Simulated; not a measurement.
# SeAg2, r2SCAN: a self-consistent calculation at fixed positions

Program: an electronic-structure code (development build), plane waves with its own PAW datasets. The cell is a known structure type with other elements put in, at an estimated volume. It was generated, and needn't be a real material.

## Input

Lengths are in Å, energies in eV and positions fractional. Keys for the starting density, mixing and convergence are left out.

```yaml
crystal:
  lattice:
    - [1.633385, 2.829115, 0.0]
    - [-3.266782, 0.0, 0.0]
    - [0.0, 0.0, 6.240937]
  atoms:
    - { symbol: Se, position: [0.0, 0.0, 0.0] }
    - { symbol: Ag, position: [0.3333, 0.6666, 0.3049] }
    - { symbol: Ag, position: [0.6667, 0.3334, 0.6951] }
kpoints:
  mp_grid: { grid: [6, 6, 3], shift: [0.0, 0.0, 0.0] }
magnetization:
  spin_polarized: false
scf:
  occupations: { method: fermi_dirac }
  lower_state_search: "off"
hamiltonian:
  pseudopotentials: { kind: paw }
  xc: r2scan
basis:
  ecutwfc: 500
```

## Result

- Free energy: -20685.4027 eV per cell, -6895.1342 eV per atom (its zero depends on the PAW datasets)
- Energy extrapolated to zero smearing: -20685.3833 eV per cell
- Valence electrons: 54
- k-points at the start of the run: 34
- Spin: not polarised

Electrons near each atom are the smooth valence density's integral over a sphere (radii in Å: Se 1.40, Ag 1.40). The spheres may overlap, only waves up to 11 Å⁻¹ are summed, and the values aren't ionic charges.

| Atom | Electrons |
|---|---|
| Se 1 | 15.11 |
| Ag 2 | 18.03 |
| Ag 3 | 18.03 |

Long-wave Fourier components of the smooth valence density, as the integral over the cell of the density times exp(-iG·r), in electrons:

| h k l | d, Å | Re | Im |
|---|---|---|---|
| 0 0 1 | 6.241 | 2.89 | 0.00 |
| 0 0 2 | 3.120 | -8.80 | 0.00 |
| 0 1 0 | 2.829 | -1.65 | 0.00 |
| 1 0 0 | 2.829 | -1.64 | 0.00 |
| 1 -1 0 | 2.829 | -1.64 | 0.00 |
| 0 1 1 | 2.577 | 31.7 | 0.00 |
| 0 1 -1 | 2.577 | -4.67 | 0.00 |
| 1 0 1 | 2.577 | -4.69 | 0.00 |
| 1 0 -1 | 2.577 | 31.7 | 0.00 |
| 1 -1 1 | 2.577 | 31.7 | 0.00 |
| 1 -1 -1 | 2.577 | -4.69 | 0.00 |
| 0 1 2 | 2.096 | 5.20 | 0.00 |
| 0 1 -2 | 2.096 | 24.9 | 0.00 |
| 1 0 2 | 2.096 | 24.9 | 0.00 |

This state isn't known to be the ground state.
